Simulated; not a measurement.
# Li2PbSiS4, a composed functional: a self-consistent calculation at fixed positions

Program: an electronic-structure code (development build), plane waves with its own PAW datasets. The cell is a slab in vacuum. It was generated, and needn't be a real material.

## Input

Lengths are in Å, energies in eV and positions fractional. Keys for the starting density, mixing and convergence are left out.

```yaml
crystal:
  lattice:
    - [5.970408, 0.0, 0.0]
    - [-0.982708, 5.821824, 0.0]
    - [0.0, 0.0, 20.03231026]
  atoms:
    - { symbol: Li, position: [0.08907, 0.549081, 0.5444939] }
    - { symbol: Li, position: [0.635302, 0.125799, 0.54851041] }
    - { symbol: Pb, position: [0.619377, 0.604119, 0.43470589] }
    - { symbol: Si, position: [0.13081, 0.095392, 0.4293389] }
    - { symbol: S, position: [0.443879, 0.058396, 0.43847958] }
    - { symbol: S, position: [0.938763, 0.936495, 0.51335636] }
    - { symbol: S, position: [0.063426, 0.420281, 0.42431452] }
    - { symbol: S, position: [0.443103, 0.40749, 0.57568549] }
kpoints:
  mp_grid: { grid: [3, 3, 1], shift: [0.0, 0.0, 0.0] }
magnetization:
  spin_polarized: false
scf:
  occupations: { method: fermi_dirac }
  lower_state_search: "off"
hamiltonian:
  pseudopotentials: { kind: paw }
  xc: { exchange: { rpbe: 0.57, rpw86: 0.43 }, correlation: pbe }
efield:
  axis: 3
  dipole_correction: true
basis:
  ecutwfc: 420
```

## Result

- Free energy: -16650.1238 eV per cell, -2081.2655 eV per atom (its zero depends on the PAW datasets)
- Energy extrapolated to zero smearing: -16650.1058 eV per cell
- Valence electrons: 48
- k-points at the start of the run: 5
- Spin: not polarised

Electrons near each atom are the smooth valence density's integral over a sphere (radii in Å: Li 1.40, Pb 1.40, Si 1.40, S 1.32). The spheres may overlap, only waves up to 11 Å⁻¹ are summed, and the values aren't ionic charges.

| Atom | Electrons |
|---|---|
| Li 1 | 2.52 |
| Li 2 | 2.85 |
| Pb 3 | 11.78 |
| Si 4 | 4.15 |
| S 5 | 5.53 |
| S 6 | 5.37 |
| S 7 | 5.44 |
| S 8 | 5.15 |

Long-wave Fourier components of the smooth valence density, as its integral over the cell times exp(-iG·r), in electrons:

| h k l | d, Å | Re | Im |
|---|---|---|---|
| 0 0 1 | 20.032 | -43.5 | -7.13 |
| 0 0 2 | 10.016 | 31.7 | 12.1 |
| 0 0 3 | 6.677 | -16.5 | -13.6 |
| 1 0 0 | 5.887 | -6.40 | 2.68 |
| 0 1 0 | 5.822 | -6.86 | -0.65 |
| 1 0 1 | 5.648 | 6.65 | -2.29 |
| 1 0 -1 | 5.648 | 4.28 | -3.19 |
| 0 1 1 | 5.590 | 7.38 | 1.49 |
| 0 1 -1 | 5.590 | 3.92 | -0.93 |
| 1 0 2 | 5.075 | -5.08 | 1.54 |
| 1 0 -2 | 5.075 | -0.78 | 4.08 |
| 0 1 2 | 5.033 | -5.57 | -1.64 |
| 0 1 -2 | 5.033 | 0.65 | 2.89 |
| 0 0 4 | 5.008 | 2.11 | 11.7 |

This state isn't known to be the ground state.
